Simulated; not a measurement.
# NdHgAu, r2SCAN: a self-consistent calculation at fixed positions

Program: an electronic-structure code (development build), plane waves with its own PAW datasets. The cell is a known structure type with other elements put in, then strained and with its atoms displaced. It was generated, and needn't be a real material.

## Input

Lengths are in Å, energies in eV and positions fractional. Keys for the starting density, mixing and convergence are left out.

```yaml
crystal:
  lattice:
    - [-0.014531, 3.403265, 3.418359]
    - [3.405949, -0.008053, 3.411881]
    - [3.430068, 3.420906, -0.032172]
  atoms:
    - { symbol: Nd, position: [0.226308, 0.312041, 0.23743] }
    - { symbol: Hg, position: [0.490351, 0.476279, 0.50771] }
    - { symbol: Au, position: [0.989768, 0.009289, 0.027862] }
kpoints:
  mp_grid: { grid: [5, 5, 5], shift: [0.5, 0.0, 0.5] }
magnetization:
  spin_polarized: false
scf:
  occupations: { method: fermi_dirac }
  lower_state_search: standard
hamiltonian:
  pseudopotentials: { kind: paw }
  xc: r2scan
basis:
  ecutwfc: 500
```

## Result

- Free energy: -34334.3417 eV per cell, -11444.7806 eV per atom (its zero depends on the PAW datasets)
- Energy extrapolated to zero smearing: -34334.1488 eV per cell
- Valence electrons: 53
- k-points at the start of the run: 63
- Spin: not polarised

Electrons near each atom are the smooth valence density's integral over a sphere (radii in Å: Nd 1.40, Hg 1.40, Au 1.40). The spheres may overlap, only waves up to 11 Å⁻¹ are summed, and the values aren't ionic charges.

| Atom | Electrons |
|---|---|
| Nd 1 | 11.65 |
| Hg 2 | 18.73 |
| Au 3 | 17.92 |

Long-wave Fourier components of the smooth valence density, as its integral over the cell times exp(-iG·r), in electrons:

| h k l | d, Å | Re | Im |
|---|---|---|---|
| 0 0 1 | 3.982 | -0.29 | -10.4 |
| 1 0 0 | 3.955 | 0.50 | -8.52 |
| 0 1 0 | 3.945 | -3.90 | -11.0 |
| 1 1 1 | 3.933 | 0.61 | 3.65 |
| 1 1 0 | 3.431 | 19.2 | 4.82 |
| 0 1 1 | 3.425 | 19.2 | 0.73 |
| 1 0 1 | 3.416 | 19.3 | -3.01 |
| 1 0 -1 | 2.438 | 24.1 | 3.67 |
| 0 1 -1 | 2.430 | 23.6 | 0.89 |
| 1 1 2 | 2.422 | 23.6 | -2.42 |
| 1 -1 0 | 2.415 | 23.4 | 2.70 |
| 2 1 1 | 2.412 | 23.8 | 1.18 |
| 1 2 1 | 2.410 | 22.6 | -1.52 |
| 1 1 -1 | 2.079 | -1.71 | -4.04 |

This state isn't known to be the ground state.
